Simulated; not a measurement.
# NiF6Pt, r2SCAN: a self-consistent calculation at fixed positions

Program: an electronic-structure code (development build), plane waves with its own PAW datasets. The cell is strained, with displaced atoms. It was generated, and needn't be a real material.

## Input

Lengths are in Å, energies in eV and positions fractional. Keys for the starting density, mixing and convergence are left out.

```yaml
crystal:
  lattice:
    - [4.842274, -0.17296, 0.03624]
    - [-2.570925, 4.132938, 0.053905]
    - [-2.437546, 1.512225, 4.532566]
  atoms:
    - { symbol: Ni, position: [0.501943, 0.491894, 0.489821] }
    - { symbol: F, position: [0.221489, 0.120225, 0.722226] }
    - { symbol: F, position: [0.870459, 0.357459, 0.747652] }
    - { symbol: F, position: [0.596492, 0.751402, 0.743252] }
    - { symbol: F, position: [0.809031, 0.903522, 0.239539] }
    - { symbol: F, position: [0.099202, 0.617818, 0.253482] }
    - { symbol: F, position: [0.397877, 0.233742, 0.284817] }
    - { symbol: Pt, position: [0.994963, 0.989915, 0.013245] }
kpoints:
  mp_grid: { grid: [5, 5, 4], shift: [0.0, 0.0, 0.0] }
magnetization:
  spin_polarized: true
scf:
  occupations: { method: fermi_dirac, width: 0.1126 }
hamiltonian:
  pseudopotentials: { kind: paw }
  xc: r2scan
basis:
  ecutwfc: 500
```

## Result

- Free energy: -23234.3625 eV per cell, -2904.2953 eV per atom (its zero depends on the PAW datasets)
- Energy extrapolated to zero smearing: -23234.3625 eV per cell
- Valence electrons: 78
- k-points at the start of the run: 51
- Spin: collinear
- Total spin moment of the cell: about 2.0 μB

Electrons near each atom are the smooth valence density's integral over a sphere (radii in Å: Ni 1.38, F 0.96, Pt 1.40). The spheres may overlap, only waves up to 11 Å⁻¹ are summed, and the values aren't ionic charges. The spin moments are the program's own, from other spheres that don't overlap.

| Atom | Electrons | Spin moment, μB |
|---|---|---|
| Ni 1 | 18.33 | 1.62 |
| F 2 | 6.84 | 0.04 |
| F 3 | 6.83 | 0.03 |
| F 4 | 6.75 | 0.03 |
| F 5 | 7.18 | 0.03 |
| F 6 | 6.84 | 0.03 |
| F 7 | 6.82 | 0.04 |
| Pt 8 | 18.92 | 0.03 |

Long-wave Fourier components of the smooth valence density, as its integral over the cell times exp(-iG·r), in electrons:

| h k l | d, Å | Re | Im |
|---|---|---|---|
| 0 0 1 | 4.524 | -4.19 | -1.95 |
| 1 -1 -1 | 4.092 | 1.51 | 4.18 |
| 1 0 0 | 3.887 | 0.49 | 0.89 |
| 0 1 0 | 3.832 | -0.31 | -1.32 |
| 1 -1 0 | 3.618 | 30.7 | -1.94 |
| 0 1 1 | 3.525 | 30.0 | 2.89 |
| 1 0 -1 | 3.411 | 29.9 | 4.23 |
| 1 -1 -2 | 2.666 | 17.1 | -0.01 |
| 1 0 1 | 2.634 | 20.0 | 0.13 |
| 0 1 -1 | 2.553 | 17.3 | 3.17 |
| 1 -2 -1 | 2.428 | 7.09 | -1.88 |
| 2 -1 -1 | 2.416 | 4.12 | 0.29 |
| 0 1 2 | 2.291 | -3.22 | -4.00 |
| 1 -1 1 | 2.289 | -7.75 | 0.47 |

This state isn't known to be the ground state.
